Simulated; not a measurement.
# SbBr6Rb2, PBE: a self-consistent calculation at fixed positions

Program: an electronic-structure code (development build), plane waves with its own PAW datasets. The cell is a known structure type with other elements put in, at an estimated volume. It was generated, and needn't be a real material.

## Input

Lengths are in Å, energies in eV and positions fractional. Keys for the starting density, mixing and convergence are left out.

```yaml
crystal:
  lattice:
    - [0.0, 5.303631, 5.303631]
    - [5.303631, 0.0, 5.303631]
    - [5.303631, 5.303631, 0.0]
  atoms:
    - { symbol: Sb, position: [0.0, 0.0, 0.0] }
    - { symbol: Br, position: [0.7603, 0.2397, 0.2397] }
    - { symbol: Br, position: [0.2397, 0.7603, 0.2397] }
    - { symbol: Br, position: [0.2397, 0.7603, 0.7603] }
    - { symbol: Br, position: [0.7603, 0.2397, 0.7603] }
    - { symbol: Br, position: [0.2397, 0.2397, 0.7603] }
    - { symbol: Br, position: [0.7603, 0.7603, 0.2397] }
    - { symbol: Rb, position: [0.25, 0.25, 0.25] }
    - { symbol: Rb, position: [0.75, 0.75, 0.75] }
kpoints:
  mp_grid: { grid: [3, 3, 3], shift: [0.0, 0.0, 0.0] }
magnetization:
  spin_polarized: false
scf:
  occupations: { method: fermi_dirac, width: 0.0441 }
  lower_state_search: "off"
hamiltonian:
  pseudopotentials: { kind: paw }
  xc: pbe
basis:
  ecutwfc: 420
```

## Result

- Free energy: -29727.4642 eV per cell, -3303.0516 eV per atom (its zero depends on the PAW datasets)
- Energy extrapolated to zero smearing: -29727.4564 eV per cell
- Valence electrons: 75
- k-points at the start of the run: 4
- Spin: not polarised

Electrons near each atom are the smooth valence density's integral over a sphere (radii in Å: Sb 1.40, Br 1.40, Rb 1.40). The spheres may overlap, only waves up to 11 Å⁻¹ are summed, and the values aren't ionic charges.

| Atom | Electrons |
|---|---|
| Sb 1 | 13.24 |
| Br 2 | 6.13 |
| Br 3 | 6.13 |
| Br 4 | 6.13 |
| Br 5 | 6.13 |
| Br 6 | 6.13 |
| Br 7 | 6.13 |
| Rb 8 | 7.44 |
| Rb 9 | 7.44 |

Long-wave Fourier components of the smooth valence density, as its integral over the cell times exp(-iG·r), in electrons:

| h k l | d, Å | Re | Im |
|---|---|---|---|
| 0 0 1 | 6.124 | 14.9 | 0.00 |
| 0 1 0 | 6.124 | 14.9 | 0.00 |
| 1 0 0 | 6.124 | 14.9 | 0.00 |
| 1 1 1 | 6.124 | 14.9 | 0.00 |
| 0 1 1 | 5.304 | 9.49 | 0.00 |
| 1 0 1 | 5.304 | 9.49 | 0.00 |
| 1 1 0 | 5.304 | 9.49 | 0.00 |
| 0 1 -1 | 3.750 | 12.8 | 0.00 |
| 1 0 -1 | 3.750 | 12.8 | 0.00 |
| 1 1 2 | 3.750 | 12.8 | 0.00 |
| 1 2 1 | 3.750 | 12.8 | 0.00 |
| 1 -1 0 | 3.750 | 12.8 | 0.00 |
| 2 1 1 | 3.750 | 12.8 | 0.00 |
| 1 1 -1 | 3.198 | 8.78 | 0.00 |

This state isn't known to be the ground state.
